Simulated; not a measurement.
# In2ZnTe4, LDA: a self-consistent calculation at fixed positions

Program: an electronic-structure code (development build), plane waves with its own PAW datasets. The cell is strained, with displaced atoms. It was generated, and needn't be a real material.

## Input

Lengths are in Å, energies in eV and positions fractional. Keys for the starting density, mixing and convergence are left out.

```yaml
crystal:
  lattice:
    - [-0.207847, 5.849198, 0.044086]
    - [5.8645, -0.207847, 0.169949]
    - [2.658433, 2.776604, -5.987389]
  atoms:
    - { symbol: In, position: [0.461117, 0.477241, 0.025063] }
    - { symbol: In, position: [0.750648, 0.26168, 0.50488] }
    - { symbol: Zn, position: [0.001725, 0.991192, 0.017249] }
    - { symbol: Te, position: [0.367957, 0.374846, 0.760793] }
    - { symbol: Te, position: [0.594851, 0.118721, 0.271505] }
    - { symbol: Te, position: [0.837782, 0.874687, 0.74634] }
    - { symbol: Te, position: [0.113371, 0.609798, 0.260351] }
kpoints:
  mp_grid: { grid: [4, 4, 3], shift: [0.5, 0.5, 0.0] }
magnetization:
  spin_polarized: false
scf:
  occupations: { method: fermi_dirac, width: 0.0271 }
  lower_state_search: "off"
hamiltonian:
  pseudopotentials: { kind: paw }
  xc: lda
basis:
  ecutwfc: 420
```

## Result

- Free energy: -41468.5495 eV per cell, -5924.0785 eV per atom (its zero depends on the PAW datasets)
- Energy extrapolated to zero smearing: -41468.5495 eV per cell
- Valence electrons: 102
- k-points at the start of the run: 24
- Spin: not polarised

Electrons near each atom are the smooth valence density's integral over a sphere (radii in Å: In 1.40, Zn 1.40, Te 1.40). The spheres may overlap, only waves up to 11 Å⁻¹ are summed, and the values aren't ionic charges.

| Atom | Electrons |
|---|---|
| In 1 | 11.98 |
| In 2 | 11.99 |
| Zn 3 | 11.25 |
| Te 4 | 14.44 |
| Te 5 | 14.31 |
| Te 6 | 14.29 |
| Te 7 | 14.43 |

Long-wave Fourier components of the smooth valence density, as its integral over the cell times exp(-iG·r), in electrons:

| h k l | d, Å | Re | Im |
|---|---|---|---|
| 0 0 1 | 6.086 | 8.43 | -2.39 |
| 0 1 0 | 5.393 | -1.28 | -12.0 |
| 1 0 0 | 5.301 | -2.65 | 8.13 |
| 1 0 1 | 5.227 | -3.19 | -15.0 |
| 0 1 1 | 5.155 | -1.00 | 10.3 |
| 1 -1 0 | 4.287 | 9.44 | 1.40 |
| 1 1 1 | 3.991 | 9.50 | 2.05 |
| 1 -1 1 | 3.554 | 24.6 | 41.0 |
| 1 -1 -1 | 3.458 | 32.4 | -38.1 |
| 0 1 -1 | 3.427 | 0.47 | 6.60 |
| 1 1 0 | 3.419 | 18.1 | 44.1 |
| 1 0 -1 | 3.360 | 3.70 | -10.7 |
| 1 0 2 | 3.304 | 3.77 | 4.05 |
| 1 1 2 | 3.261 | 26.6 | -41.9 |

This state isn't known to be the ground state.
